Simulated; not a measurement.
# Rh3In3Gd3, r2SCAN: a self-consistent calculation at fixed positions

Program: an electronic-structure code (development build), plane waves with its own PAW datasets. The cell is strained, with displaced atoms. It was generated, and needn't be a real material.

## Input

Lengths are in Å, energies in eV and positions fractional. Keys for the starting density, mixing and convergence are left out.

```yaml
crystal:
  lattice:
    - [7.4744, -0.199578, 0.03143]
    - [-3.91004, 6.522635, -0.123668]
    - [0.016499, -0.065436, 3.846219]
  atoms:
    - { symbol: Rh, position: [0.298947, 0.612886, 0.96749] }
    - { symbol: Rh, position: [0.650218, 0.329857, 0.945826] }
    - { symbol: Rh, position: [0.966739, 0.017299, 0.519624] }
    - { symbol: In, position: [0.226947, 0.979026, 0.007362] }
    - { symbol: In, position: [0.723541, 0.742065, 0.040569] }
    - { symbol: In, position: [0.003787, 0.218031, 0.976735] }
    - { symbol: Gd, position: [0.601015, 0.005323, 0.532431] }
    - { symbol: Gd, position: [0.415993, 0.412714, 0.534266] }
    - { symbol: Gd, position: [0.99813, 0.558111, 0.463738] }
kpoints:
  mp_grid: { grid: [3, 3, 5], shift: [0.5, 0.0, 0.5] }
magnetization:
  spin_polarized: false
scf:
  occupations: { method: fermi_dirac }
  lower_state_search: standard
hamiltonian:
  pseudopotentials: { kind: paw }
  xc: r2scan
basis:
  ecutwfc: 500
```

## Result

- Free energy: -64100.2628 eV per cell, -7122.2514 eV per atom (its zero depends on the PAW datasets)
- Energy extrapolated to zero smearing: -64100.0332 eV per cell
- Valence electrons: 144
- k-points at the start of the run: 23
- Spin: not polarised

Electrons near each atom are the smooth valence density's integral over a sphere (radii in Å: Rh 1.40, In 1.40, Gd 1.40). The spheres may overlap, only waves up to 11 Å⁻¹ are summed, and the values aren't ionic charges.

| Atom | Electrons |
|---|---|
| Rh 1 | 16.45 |
| Rh 2 | 16.38 |
| Rh 3 | 16.79 |
| In 4 | 11.55 |
| In 5 | 11.71 |
| In 6 | 12.12 |
| Gd 7 | 15.98 |
| Gd 8 | 16.03 |
| Gd 9 | 15.93 |

Long-wave Fourier components of the smooth valence density, as the integral over the cell of the density times exp(-iG·r), in electrons:

| h k l | d, Å | Re | Im |
|---|---|---|---|
| 1 -1 0 | 6.608 | 4.16 | 8.91 |
| 0 1 0 | 6.413 | -3.20 | -6.52 |
| 1 0 0 | 6.308 | 1.96 | 2.24 |
| 0 0 1 | 3.845 | 1.93 | 9.51 |
| 1 -2 0 | 3.799 | 15.1 | 8.00 |
| 2 -1 0 | 3.733 | 8.46 | 3.40 |
| 1 1 0 | 3.628 | 15.3 | 12.8 |
| 1 -1 1 | 3.358 | -4.65 | -4.59 |
| 0 1 -1 | 3.347 | -15.2 | 2.02 |
| 2 -2 0 | 3.304 | 9.97 | 9.57 |
| 1 0 -1 | 3.298 | -6.13 | 0.61 |
| 1 -1 -1 | 3.289 | 0.60 | -4.34 |
| 1 0 1 | 3.268 | -5.33 | -12.6 |
| 0 1 1 | 3.250 | 0.13 | 2.68 |

This state isn't known to be the ground state. Spin polarisation was switched off, and a magnetic state may lie much lower.
